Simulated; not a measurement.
# Re2F8O4W2, PBE: a self-consistent calculation at fixed positions

Program: an electronic-structure code (development build), plane waves with its own PAW datasets. The cell is a known structure type with other elements put in, at an estimated volume. It was generated, and needn't be a real material.

## Input

Lengths are in Å, energies in eV and positions fractional. Keys for the starting density, mixing and convergence are left out.

```yaml
crystal:
  lattice:
    - [4.855138, 0.0, 0.0]
    - [0.0, 4.855138, 0.0]
    - [0.0, 0.0, 9.120715]
  atoms:
    - { symbol: Re, position: [0.0, 0.5, 0.77478] }
    - { symbol: Re, position: [0.5, 0.0, 0.22522] }
    - { symbol: F, position: [0.2239, 0.2761, 0.2565] }
    - { symbol: F, position: [0.2761, 0.7761, 0.7435] }
    - { symbol: F, position: [0.7761, 0.7239, 0.2565] }
    - { symbol: F, position: [0.7239, 0.2239, 0.7435] }
    - { symbol: F, position: [0.1851, 0.3149, 0.5975] }
    - { symbol: F, position: [0.3149, 0.8149, 0.4025] }
    - { symbol: F, position: [0.8149, 0.6851, 0.5975] }
    - { symbol: F, position: [0.6851, 0.1851, 0.4025] }
    - { symbol: O, position: [0.1926, 0.3074, 0.896] }
    - { symbol: O, position: [0.3074, 0.8074, 0.104] }
    - { symbol: O, position: [0.8074, 0.6926, 0.896] }
    - { symbol: O, position: [0.6926, 0.1926, 0.104] }
    - { symbol: W, position: [0.0, 0.5, 0.4148] }
    - { symbol: W, position: [0.5, 0.0, 0.5852] }
kpoints:
  mp_grid: { grid: [4, 4, 2], shift: [0.0, 0.0, 0.0] }
magnetization:
  spin_polarized: false
scf:
  occupations: { method: fermi_dirac, width: 0.0136 }
  lower_state_search: "off"
hamiltonian:
  pseudopotentials: { kind: paw }
  xc: pbe
basis:
  ecutwfc: 420
```

## Result

- Free energy: -51227.9899 eV per cell, -3201.7494 eV per atom (its zero depends on the PAW datasets)
- Energy extrapolated to zero smearing: -51227.9881 eV per cell
- Valence electrons: 138
- k-points at the start of the run: 12
- Spin: not polarised

Electrons near each atom are the smooth valence density's integral over a sphere (radii in Å: Re 1.40, F 0.96, O 0.95, W 1.40). The spheres may overlap, only waves up to 11 Å⁻¹ are summed, and the values aren't ionic charges.

| Atom | Electrons |
|---|---|
| Re 1 | 15.17 |
| Re 2 | 15.17 |
| F 3 | 6.77 |
| F 4 | 6.77 |
| F 5 | 6.77 |
| F 6 | 6.77 |
| F 7 | 6.80 |
| F 8 | 6.80 |
| F 9 | 6.80 |
| F 10 | 6.80 |
| O 11 | 5.68 |
| O 12 | 5.68 |
| O 13 | 5.68 |
| O 14 | 5.68 |
| W 15 | 12.49 |
| W 16 | 12.49 |

Long-wave Fourier components of the smooth valence density, as its integral over the cell times exp(-iG·r), in electrons:

| h k l | d, Å | Re | Im |
|---|---|---|---|
| 0 0 1 | 9.121 | -22.4 | 0.00 |
| 0 0 2 | 4.560 | -21.8 | 0.00 |
| 0 1 1 | 4.286 | 0.00 | -16.9 |
| 0 1 -1 | 4.286 | 0.00 | 16.9 |
| 1 0 1 | 4.286 | 0.00 | 16.9 |
| 1 0 -1 | 4.286 | 0.00 | -16.9 |
| 1 1 0 | 3.433 | -41.5 | 0.00 |
| 1 -1 0 | 3.433 | -41.5 | 0.00 |
| 0 1 2 | 3.324 | 0.00 | -18.0 |
| 0 1 -2 | 3.324 | 0.00 | 18.0 |
| 1 0 2 | 3.324 | 0.00 | 18.0 |
| 1 0 -2 | 3.324 | 0.00 | -18.0 |
| 1 1 1 | 3.213 | 12.0 | 1.13 |
| 1 1 -1 | 3.213 | 12.0 | -1.13 |

This state isn't known to be the ground state.
